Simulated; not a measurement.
# LiZnP, r2SCAN: a self-consistent calculation at fixed positions

Program: an electronic-structure code (development build), plane waves with its own PAW datasets. The cell is strained, with displaced atoms. It was generated, and needn't be a real material.

## Input

Lengths are in Å, energies in eV and positions fractional. Keys for the starting density, mixing and convergence are left out.

```yaml
crystal:
  lattice:
    - [-0.147333, 3.018778, 2.783322]
    - [2.87761, 0.005975, 2.630015]
    - [2.854389, 2.84225, 0.029196]
  atoms:
    - { symbol: Li, position: [0.746342, 0.758868, 0.755142] }
    - { symbol: Zn, position: [0.255426, 0.252709, 0.243293] }
    - { symbol: P, position: [0.007103, 0.998166, 0.997048] }
kpoints:
  mp_grid: { grid: [5, 6, 6], shift: [0.5, 0.0, 0.0] }
magnetization:
  spin_polarized: false
scf:
  occupations: { method: fermi_dirac }
  lower_state_search: "off"
hamiltonian:
  pseudopotentials: { kind: paw }
  xc: r2scan
basis:
  ecutwfc: 500
```

## Result

- Free energy: -4291.7846 eV per cell, -1430.5949 eV per atom (its zero depends on the PAW datasets)
- Energy extrapolated to zero smearing: -4291.7845 eV per cell
- Valence electrons: 20
- k-points at the start of the run: 92
- Spin: not polarised

Electrons near each atom are the smooth valence density's integral over a sphere (radii in Å: Li 1.40, Zn 1.40, P 1.39). The spheres may overlap, only waves up to 11 Å⁻¹ are summed, and the values aren't ionic charges.

| Atom | Electrons |
|---|---|
| Li 1 | 3.02 |
| Zn 2 | 11.37 |
| P 3 | 4.71 |

Long-wave Fourier components of the smooth valence density, as the integral over the cell of the density times exp(-iG·r), in electrons:

| h k l | d, Å | Re | Im |
|---|---|---|---|
| 1 0 0 | 3.469 | 2.10 | -7.17 |
| 1 1 1 | 3.246 | 2.10 | 6.82 |
| 0 1 0 | 3.221 | 2.08 | -6.79 |
| 0 0 1 | 3.200 | 2.51 | -6.75 |
| 0 1 1 | 2.934 | -8.39 | 0.01 |
| 1 0 1 | 2.919 | -8.39 | -0.10 |
| 1 1 0 | 2.686 | -8.28 | 0.42 |
| 1 -1 0 | 2.130 | 8.73 | -0.01 |
| 2 1 1 | 2.042 | 8.34 | -0.35 |
| 1 0 -1 | 2.023 | 8.24 | -0.42 |
| 1 1 2 | 2.014 | 8.18 | 0.07 |
| 1 2 1 | 1.942 | 7.87 | -0.34 |
| 0 1 -1 | 1.917 | 7.76 | -0.40 |
| 2 0 1 | 1.816 | 0.18 | 4.46 |

This state isn't known to be the ground state.
